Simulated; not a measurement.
# ErS2Nb, PBE: a self-consistent calculation at fixed positions

Program: an electronic-structure code (development build), plane waves with its own PAW datasets. The cell is a known structure type with other elements put in, then strained and with its atoms displaced. It was generated, and needn't be a real material.

## Input

Lengths are in Å, energies in eV and positions fractional. Keys for the starting density, mixing and convergence are left out.

```yaml
crystal:
  lattice:
    - [3.746392, -0.017197, -0.009733]
    - [-1.888089, 3.3076, 0.006574]
    - [-1.894493, 1.111573, 6.486525]
  atoms:
    - { symbol: Er, position: [0.044982, 0.135569, 0.022267] }
    - { symbol: S, position: [0.398382, 0.787097, 0.736179] }
    - { symbol: S, position: [0.78234, 0.191619, 0.284333] }
    - { symbol: Nb, position: [0.514955, 0.534134, 0.524605] }
kpoints:
  mp_grid: { grid: [6, 6, 3], shift: [0.5, 0.0, 0.5] }
magnetization:
  spin_polarized: false
scf:
  occupations: { method: fermi_dirac }
  lower_state_search: "off"
hamiltonian:
  pseudopotentials: { kind: paw }
  xc: pbe
basis:
  ecutwfc: 420
```

## Result

- Free energy: -18446.1400 eV per cell, -4611.5350 eV per atom (its zero depends on the PAW datasets)
- Energy extrapolated to zero smearing: -18445.8830 eV per cell
- Valence electrons: 47
- k-points at the start of the run: 54
- Spin: not polarised

Electrons near each atom are the smooth valence density's integral over a sphere (radii in Å: Er 1.40, S 1.32, Nb 1.40). The spheres may overlap, only waves up to 11 Å⁻¹ are summed, and the values aren't ionic charges.

| Atom | Electrons |
|---|---|
| Er 1 | 20.24 |
| S 2 | 5.68 |
| S 3 | 5.59 |
| Nb 4 | 11.42 |

Long-wave Fourier components of the smooth valence density, as its integral over the cell times exp(-iG·r), in electrons:

| h k l | d, Å | Re | Im |
|---|---|---|---|
| 0 0 1 | 6.481 | 7.08 | -0.95 |
| 0 1 0 | 3.252 | 4.68 | -9.87 |
| 0 0 2 | 3.240 | 15.9 | -5.75 |
| 1 -1 -1 | 3.228 | 5.60 | 7.23 |
| 1 0 0 | 3.199 | 5.58 | -2.41 |
| 0 1 1 | 3.125 | 9.16 | -15.2 |
| 1 -1 0 | 3.095 | 15.1 | 12.3 |
| 1 0 -1 | 3.082 | 17.4 | 0.73 |
| 0 1 -1 | 2.728 | 20.4 | -8.82 |
| 1 -1 -2 | 2.720 | 18.0 | 10.8 |
| 1 0 1 | 2.694 | 21.5 | -9.47 |
| 0 1 2 | 2.517 | 0.70 | -8.88 |
| 1 -1 1 | 2.497 | 6.45 | 5.32 |
| 1 0 -2 | 2.496 | 9.46 | -2.18 |

This state isn't known to be the ground state.
